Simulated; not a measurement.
# S4GeHgTi2, PBE with spin-orbit coupling: a self-consistent calculation at fixed positions

Program: an electronic-structure code (development build), plane waves with its own PAW datasets. The cell is a known structure type with other elements put in, at an estimated volume. It was generated, and needn't be a real material.

## Input

Lengths are in Å, energies in eV and positions fractional. Keys for the starting density, mixing and convergence are left out.

```yaml
crystal:
  lattice:
    - [0.0, 5.54525, 0.0]
    - [5.54525, 0.0, 0.0]
    - [2.772625, 2.772625, -5.326817]
  atoms:
    - { symbol: S, position: [0.4, 0.4, 0.7358] }
    - { symbol: S, position: [0.6, 0.1358, 0.2642] }
    - { symbol: S, position: [0.8642, 0.8642, 0.7358] }
    - { symbol: S, position: [0.1358, 0.6, 0.2642] }
    - { symbol: Ge, position: [0.5, 0.5, 0.0] }
    - { symbol: Hg, position: [0.0, 0.0, 0.0] }
    - { symbol: Ti, position: [0.75, 0.25, 0.5], spin: 1, spin_axis: [0.0, 1.0, 0.0] }
    - { symbol: Ti, position: [0.25, 0.75, 0.5], spin: 1, spin_axis: [0.0, 1.0, 0.0] }
kpoints:
  mp_grid: { grid: [4, 4, 4], shift: [0.0, 0.0, 0.0] }
magnetization:
  noncollinear: true
  spin_orbit: true
scf:
  occupations: { method: fermi_dirac }
hamiltonian:
  pseudopotentials: { kind: paw_fr }
  xc: pbe
basis:
  ecutwfc: 420
```

## Result

- Free energy: -26759.5992 eV per cell, -3344.9499 eV per atom (its zero depends on the PAW datasets)
- Energy extrapolated to zero smearing: -26759.4771 eV per cell
- Valence electrons: 82
- k-points at the start of the run: 26
- Spin: spinor wavefunctions
- Total spin moment of the cell: about (0.0, 1.0, 0.0) μB

Electrons near each atom are the smooth valence density's integral over a sphere (radii in Å: S 1.32, Ge 1.40, Hg 1.40, Ti 1.40). The spheres may overlap, only waves up to 11 Å⁻¹ are summed, and the values aren't ionic charges. The spin moments are the program's own, under a smooth weight round each atom that overlaps its neighbours', so an atom can show some of a neighbour's spin and they needn't add up to the total.

| Atom | Electrons | Spin moment (x, y, z), μB |
|---|---|---|
| S 1 | 5.58 | 0.00, 0.01, 0.00 |
| S 2 | 5.58 | 0.00, 0.01, 0.00 |
| S 3 | 5.58 | 0.00, 0.01, 0.00 |
| S 4 | 5.58 | 0.00, 0.01, 0.00 |
| Ge 5 | 13.20 | 0.00, 0.01, 0.00 |
| Hg 6 | 18.71 | 0.00, 0.00, 0.00 |
| Ti 7 | 11.17 | -0.01, 0.36, 0.00 |
| Ti 8 | 11.17 | 0.01, 0.36, 0.00 |

Long-wave Fourier components of the smooth valence density, as its integral over the cell times exp(-iG·r), in electrons:

| h k l | d, Å | Re | Im |
|---|---|---|---|
| 0 0 1 | 5.327 | 7.38 | 0.00 |
| 0 1 0 | 4.919 | 3.35 | 0.00 |
| 0 1 1 | 4.919 | 3.35 | 0.00 |
| 1 0 0 | 4.919 | 3.35 | 0.00 |
| 1 0 1 | 4.919 | 3.35 | 0.00 |
| 1 1 1 | 3.921 | 8.68 | 0.00 |
| 1 -1 0 | 3.921 | 8.68 | 0.00 |
| 1 1 0 | 3.158 | 38.0 | 11.3 |
| 1 1 2 | 3.158 | 38.0 | -11.3 |
| 1 -1 1 | 3.158 | 38.0 | 11.3 |
| 1 -1 -1 | 3.158 | 38.0 | -11.3 |
| 0 1 2 | 2.990 | 3.83 | 0.00 |
| 0 1 -1 | 2.990 | 3.83 | 0.00 |
| 1 0 2 | 2.990 | 3.83 | 0.00 |

This state isn't known to be the ground state.
